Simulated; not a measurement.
# O8B4Pt2, a composed functional: a self-consistent calculation at fixed positions

Program: an electronic-structure code (development build), plane waves with its own PAW datasets. The cell is a known structure type with other elements put in, at an estimated volume. It was generated, and needn't be a real material.

## Input

Lengths are in Å, energies in eV and positions fractional. Keys for the starting density, mixing and convergence are left out.

```yaml
crystal:
  lattice:
    - [4.774315, 2.851835, 0.0]
    - [4.774315, -2.851835, 0.0]
    - [1.436048, 0.0, -4.342212]
  atoms:
    - { symbol: O, position: [0.49453, 0.79275, 0.0195] }
    - { symbol: O, position: [0.20725, 0.50547, 0.4805] }
    - { symbol: O, position: [0.50547, 0.20725, 0.9805] }
    - { symbol: O, position: [0.79275, 0.49453, 0.5195] }
    - { symbol: B, position: [0.92276, 0.70736, 0.3717] }
    - { symbol: B, position: [0.29264, 0.07724, 0.1283] }
    - { symbol: B, position: [0.07724, 0.29264, 0.6283] }
    - { symbol: B, position: [0.70736, 0.92276, 0.8717] }
    - { symbol: Pt, position: [0.34699, 0.65301, 0.75] }
    - { symbol: Pt, position: [0.65301, 0.34699, 0.25] }
    - { symbol: O, position: [0.95441, 0.77231, 0.0287] }
    - { symbol: O, position: [0.22769, 0.04559, 0.4713] }
    - { symbol: O, position: [0.04559, 0.22769, 0.9713] }
    - { symbol: O, position: [0.77231, 0.95441, 0.5287] }
kpoints:
  mp_grid: { grid: [4, 4, 4], shift: [0.5, 0.5, 0.5] }
magnetization:
  spin_polarized: false
scf:
  occupations: { method: fermi_dirac }
  lower_state_search: "off"
hamiltonian:
  pseudopotentials: { kind: paw }
  xc: { exchange: rpbe, correlation: lyp }
basis:
  ecutwfc: 420
```

## Result

- Free energy: -30230.0468 eV per cell, -2159.2891 eV per atom (its zero depends on the PAW datasets)
- Energy extrapolated to zero smearing: -30229.9395 eV per cell
- Valence electrons: 96
- k-points at the start of the run: 20
- Spin: not polarised

Electrons near each atom are the smooth valence density's integral over a sphere (radii in Å: O 0.95, B 1.15, Pt 1.40). The spheres may overlap, only waves up to 11 Å⁻¹ are summed, and the values aren't ionic charges.

| Atom | Electrons |
|---|---|
| O 1 | 5.88 |
| O 2 | 5.88 |
| O 3 | 5.88 |
| O 4 | 5.88 |
| B 5 | 4.39 |
| B 6 | 4.39 |
| B 7 | 4.39 |
| B 8 | 4.39 |
| Pt 9 | 17.13 |
| Pt 10 | 17.13 |
| O 11 | 5.96 |
| O 12 | 5.96 |
| O 13 | 5.96 |
| O 14 | 5.96 |

Long-wave Fourier components of the smooth valence density, as its integral over the cell times exp(-iG·r), in electrons:

| h k l | d, Å | Re | Im |
|---|---|---|---|
| 0 1 0 | 4.828 | -10.2 | 0.00 |
| 1 0 0 | 4.828 | -10.2 | 0.00 |
| 1 1 0 | 4.533 | 15.1 | 0.00 |
| 0 1 1 | 3.536 | -10.2 | 0.00 |
| 1 0 1 | 3.536 | 10.2 | 0.00 |
| 0 1 -1 | 2.990 | 20.5 | 0.00 |
| 1 0 -1 | 2.990 | -20.5 | 0.00 |
| 1 -1 0 | 2.852 | -4.14 | 0.00 |
| 1 2 0 | 2.670 | -16.8 | 0.00 |
| 2 1 0 | 2.670 | -16.8 | 0.00 |
| 1 2 1 | 2.622 | -19.7 | 0.00 |
| 2 1 1 | 2.622 | 19.7 | 0.00 |
| 0 2 0 | 2.414 | -6.07 | 0.00 |
| 2 0 0 | 2.414 | -6.07 | 0.00 |

This state isn't known to be the ground state.
